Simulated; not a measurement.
# O4Sn2Co2MnN2C2S2, BLYP +U: a self-consistent calculation at fixed positions

Program: an electronic-structure code (development build), plane waves with its own PAW datasets. The cell is a stack of two films. It was generated, and needn't be a real material.

## Input

Lengths are in Å, energies in eV and positions fractional. Keys for the starting density, mixing and convergence are left out.

```yaml
crystal:
  lattice:
    - [3.43679, -0.017543, 0.037514]
    - [-1.015932, 5.914999, -0.026799]
    - [0.125686, -0.030819, 11.297718]
  atoms:
    - { symbol: O, position: [0.928174, 0.529446, 0.098125] }
    - { symbol: O, position: [0.392153, 0.775812, 0.306045] }
    - { symbol: Sn, position: [0.435362, 0.785372, 0.109138] }
    - { symbol: Sn, position: [0.909286, 0.521007, 0.294327] }
    - { symbol: Co, position: [0.433736, 0.269587, 0.089751], spin: 3.0 }
    - { symbol: Co, position: [0.897735, 0.01496, 0.289544], spin: 3.0 }
    - { symbol: O, position: [0.944875, 0.023918, 0.09336] }
    - { symbol: O, position: [0.443021, 0.271344, 0.29726] }
    - { symbol: Mn, position: [0.981034, 0.357916, 0.677398], spin: 4.5 }
    - { symbol: "N", position: [0.816277, 0.028694, 0.59043] }
    - { symbol: "N", position: [0.172861, 0.661452, 0.779274] }
    - { symbol: C, position: [0.692345, 0.800315, 0.573785] }
    - { symbol: C, position: [0.225277, 0.939172, 0.803332] }
    - { symbol: S, position: [0.559556, 0.517341, 0.538306] }
    - { symbol: S, position: [0.396039, 0.177701, 0.840652] }
kpoints:
  mp_grid: { grid: [5, 3, 2], shift: [0.5, 0.5, 0.5] }
magnetization:
  spin_polarized: true
scf:
  occupations: { method: fermi_dirac }
hamiltonian:
  pseudopotentials: { kind: paw }
  xc: blyp
  hubbard:
    projectors: all-electron-ortho-atomic
    sites:
      - { species: Co, l: d, u_eff: 3.49 }
      - { species: Mn, l: d, u_eff: 4.9 }
basis:
  ecutwfc: 420
```

## Result

- Free energy: -31603.7588 eV per cell, -2106.9173 eV per atom (its zero depends on the PAW datasets)
- Energy extrapolated to zero smearing: -31603.6886 eV per cell
- Valence electrons: 131
- k-points at the start of the run: 15
- Spin: collinear
- Total spin moment of the cell: about 8.1 μB

Electrons near each atom are the smooth valence density's integral over a sphere (radii in Å: O 0.95, Sn 1.40, Co 1.39, Mn 1.40, N 1.02, C 1.06, S 1.32). The spheres may overlap, only waves up to 11 Å⁻¹ are summed, and the values aren't ionic charges. The spin moments are the program's own, from other spheres that don't overlap.

| Atom | Electrons | Spin moment, μB |
|---|---|---|
| O 1 | 5.65 | -0.07 |
| O 2 | 5.67 | -0.07 |
| Sn 3 | 12.34 | -0.03 |
| Sn 4 | 12.43 | -0.02 |
| Co 5 | 16.31 | 1.71 |
| Co 6 | 16.33 | 1.73 |
| O 7 | 5.65 | -0.06 |
| O 8 | 5.63 | -0.04 |
| Mn 9 | 14.00 | 4.09 |
| N 10 | 4.88 | 0.01 |
| N 11 | 4.53 | 0.03 |
| C 12 | 4.04 | 0.01 |
| C 13 | 3.94 | 0.00 |
| S 14 | 5.61 | 0.02 |
| S 15 | 5.92 | 0.01 |

Long-wave Fourier components of the smooth valence density, as its integral over the cell times exp(-iG·r), in electrons:

| h k l | d, Å | Re | Im |
|---|---|---|---|
| 0 0 1 | 11.296 | 8.37 | -32.1 |
| 0 1 0 | 5.910 | 0.02 | -10.2 |
| 0 0 2 | 5.648 | -28.1 | -26.7 |
| 0 1 -1 | 5.248 | -0.60 | 4.25 |
| 0 1 1 | 5.225 | 9.96 | -11.5 |
| 0 1 -2 | 4.094 | 6.52 | -5.85 |
| 0 1 2 | 4.072 | -9.50 | 7.78 |
| 0 0 3 | 3.765 | 17.2 | -7.61 |
| 1 0 0 | 3.384 | 6.73 | 3.43 |
| 1 0 1 | 3.260 | -6.91 | -7.97 |
| 1 0 -1 | 3.223 | -21.8 | -20.7 |
| 1 -1 0 | 3.185 | -1.83 | 4.15 |
| 0 1 -3 | 3.183 | 0.75 | -18.4 |
| 0 1 3 | 3.168 | -8.40 | -2.81 |

This state isn't known to be the ground state.
